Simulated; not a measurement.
# Ni2Ti4O8, PBE +U: a self-consistent calculation at fixed positions

Program: an electronic-structure code (development build), plane waves with its own PAW datasets. The cell is a known structure type with other elements put in, at an estimated volume. It was generated, and needn't be a real material.

## Input

Lengths are in Å, energies in eV and positions fractional. Keys for the starting density, mixing and convergence are left out.

```yaml
crystal:
  lattice:
    - [0.0, 4.21038853, 4.21038853]
    - [4.21038853, 0.0, 4.21038853]
    - [4.21038853, 4.21038853, 0.0]
  atoms:
    - { symbol: Ni, position: [0.0, 0.0, 0.0], spin: 2.0 }
    - { symbol: Ni, position: [0.25, 0.25, 0.25], spin: 2.0 }
    - { symbol: Ti, position: [0.625, 0.625, 0.625], spin: 1.0 }
    - { symbol: Ti, position: [0.125, 0.625, 0.625], spin: 1.0 }
    - { symbol: Ti, position: [0.625, 0.625, 0.125], spin: 1.0 }
    - { symbol: Ti, position: [0.625, 0.125, 0.625], spin: 1.0 }
    - { symbol: O, position: [0.3899, 0.3899, 0.3899], spin: 0.0 }
    - { symbol: O, position: [0.4197, 0.8601, 0.8601], spin: 0.0 }
    - { symbol: O, position: [0.3899, 0.3899, 0.8303], spin: 0.0 }
    - { symbol: O, position: [0.8601, 0.4197, 0.8601], spin: 0.0 }
    - { symbol: O, position: [0.8303, 0.3899, 0.3899], spin: 0.0 }
    - { symbol: O, position: [0.8601, 0.8601, 0.8601], spin: 0.0 }
    - { symbol: O, position: [0.3899, 0.8303, 0.3899], spin: 0.0 }
    - { symbol: O, position: [0.8601, 0.8601, 0.4197], spin: 0.0 }
kpoints:
  mp_grid: { grid: [4, 4, 4], shift: [0.0, 0.0, 0.0] }
magnetization:
  spin_polarized: true
scf:
  occupations: { method: fermi_dirac }
hamiltonian:
  pseudopotentials: { kind: paw }
  xc: pbe
  hubbard:
    projectors: all-electron-ortho-atomic
    sites:
      - { species: Ni, l: d, u_eff: 1.45 }
      - { species: Ti, l: d, u_eff: 6.33 }
basis:
  ecutwfc: 420
```

## Result

- Free energy: -26209.5032 eV per cell, -1872.1074 eV per atom (its zero depends on the PAW datasets)
- Energy extrapolated to zero smearing: -26209.4956 eV per cell
- Valence electrons: 132
- k-points at the start of the run: 36 (the crystal's symmetry wasn't imposed)
- Spin: collinear
- Total spin moment of the cell: about 0.0 μB

Electrons near each atom are the smooth valence density's integral over a sphere (radii in Å: Ni 1.38, Ti 1.40, O 0.95). The spheres may overlap, only waves up to 11 Å⁻¹ are summed, and the values aren't ionic charges. The spin moments are the program's own, from other spheres that don't overlap.

| Atom | Electrons | Spin moment, μB |
|---|---|---|
| Ni 1 | 17.46 | 1.45 |
| Ni 2 | 17.46 | 1.45 |
| Ti 3 | 11.86 | -0.66 |
| Ti 4 | 11.84 | -0.66 |
| Ti 5 | 11.86 | -0.66 |
| Ti 6 | 11.86 | -0.65 |
| O 7 | 5.84 | 0.07 |
| O 8 | 5.84 | 0.08 |
| O 9 | 5.84 | 0.07 |
| O 10 | 5.86 | 0.04 |
| O 11 | 5.84 | 0.08 |
| O 12 | 5.84 | 0.07 |
| O 13 | 5.86 | 0.04 |
| O 14 | 5.84 | 0.07 |

Long-wave Fourier components of the smooth valence density, as its integral over the cell times exp(-iG·r), in electrons:

| h k l | d, Å | Re | Im |
|---|---|---|---|
| 0 0 1 | 4.862 | -1.91 | 1.91 |
| 0 1 0 | 4.862 | -1.99 | 1.99 |
| 1 0 0 | 4.862 | -1.85 | 1.85 |
| 1 1 1 | 4.862 | -1.91 | -1.91 |
| 0 1 1 | 4.210 | 0.00 | 0.15 |
| 1 0 1 | 4.210 | 0.00 | -0.15 |
| 1 1 0 | 4.210 | 0.00 | 0.06 |
| 0 1 -1 | 2.977 | 28.3 | 0.00 |
| 1 0 -1 | 2.977 | 28.3 | 0.00 |
| 1 1 2 | 2.977 | 28.2 | 0.00 |
| 1 2 1 | 2.977 | 28.3 | 0.00 |
| 1 -1 0 | 2.977 | 28.2 | 0.00 |
| 2 1 1 | 2.977 | 28.3 | 0.00 |
| 0 1 2 | 2.539 | 20.0 | 20.0 |

This state isn't known to be the ground state.
